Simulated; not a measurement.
# PCa3N, PBE: a self-consistent calculation at fixed positions

Program: an electronic-structure code (development build), plane waves with its own PAW datasets. The cell is a known structure type with other elements put in, at an estimated volume. It was generated, and needn't be a real material.

## Input

Lengths are in Å, energies in eV and positions fractional. Keys for the starting density, mixing and convergence are left out.

```yaml
crystal:
  lattice:
    - [4.652704, 0.0, 0.0]
    - [0.0, 4.652704, 0.0]
    - [0.0, 0.0, 4.652704]
  atoms:
    - { symbol: P, position: [0.0, 0.0, 0.0] }
    - { symbol: Ca, position: [0.0, 0.5, 0.5] }
    - { symbol: Ca, position: [0.5, 0.0, 0.5] }
    - { symbol: Ca, position: [0.5, 0.5, 0.0] }
    - { symbol: "N", position: [0.5, 0.5, 0.5] }
kpoints:
  mp_grid: { grid: [4, 4, 4], shift: [0.0, 0.0, 0.0] }
magnetization:
  spin_polarized: false
scf:
  occupations: { method: fermi_dirac, width: 0.0353 }
  lower_state_search: "off"
hamiltonian:
  pseudopotentials: { kind: paw }
  xc: pbe
basis:
  ecutwfc: 420
```

## Result

- Free energy: -6595.3638 eV per cell, -1319.0728 eV per atom (its zero depends on the PAW datasets)
- Energy extrapolated to zero smearing: -6595.3638 eV per cell
- Valence electrons: 40
- k-points at the start of the run: 10
- Spin: not polarised

Electrons near each atom are the smooth valence density's integral over a sphere (radii in Å: P 1.39, Ca 1.40, N 1.02). The spheres may overlap, only waves up to 11 Å⁻¹ are summed, and the values aren't ionic charges.

| Atom | Electrons |
|---|---|
| P 1 | 4.34 |
| Ca 2 | 8.64 |
| Ca 3 | 8.64 |
| Ca 4 | 8.64 |
| N 5 | 4.88 |

Long-wave Fourier components of the smooth valence density, as its integral over the cell times exp(-iG·r), in electrons:

| h k l | d, Å | Re | Im |
|---|---|---|---|
| 0 0 1 | 4.653 | -8.62 | 0.00 |
| 0 1 0 | 4.653 | -8.62 | 0.00 |
| 1 0 0 | 4.653 | -8.62 | 0.00 |
| 0 1 1 | 3.290 | 0.08 | 0.00 |
| 0 1 -1 | 3.290 | 0.08 | 0.00 |
| 1 0 1 | 3.290 | 0.08 | 0.00 |
| 1 0 -1 | 3.290 | 0.08 | 0.00 |
| 1 1 0 | 3.290 | 0.08 | 0.00 |
| 1 -1 0 | 3.290 | 0.08 | 0.00 |
| 1 1 1 | 2.686 | 13.5 | 0.00 |
| 1 1 -1 | 2.686 | 13.5 | 0.00 |
| 1 -1 1 | 2.686 | 13.5 | 0.00 |
| 1 -1 -1 | 2.686 | 13.5 | 0.00 |
| 0 0 2 | 2.326 | 16.6 | 0.00 |

This state isn't known to be the ground state.
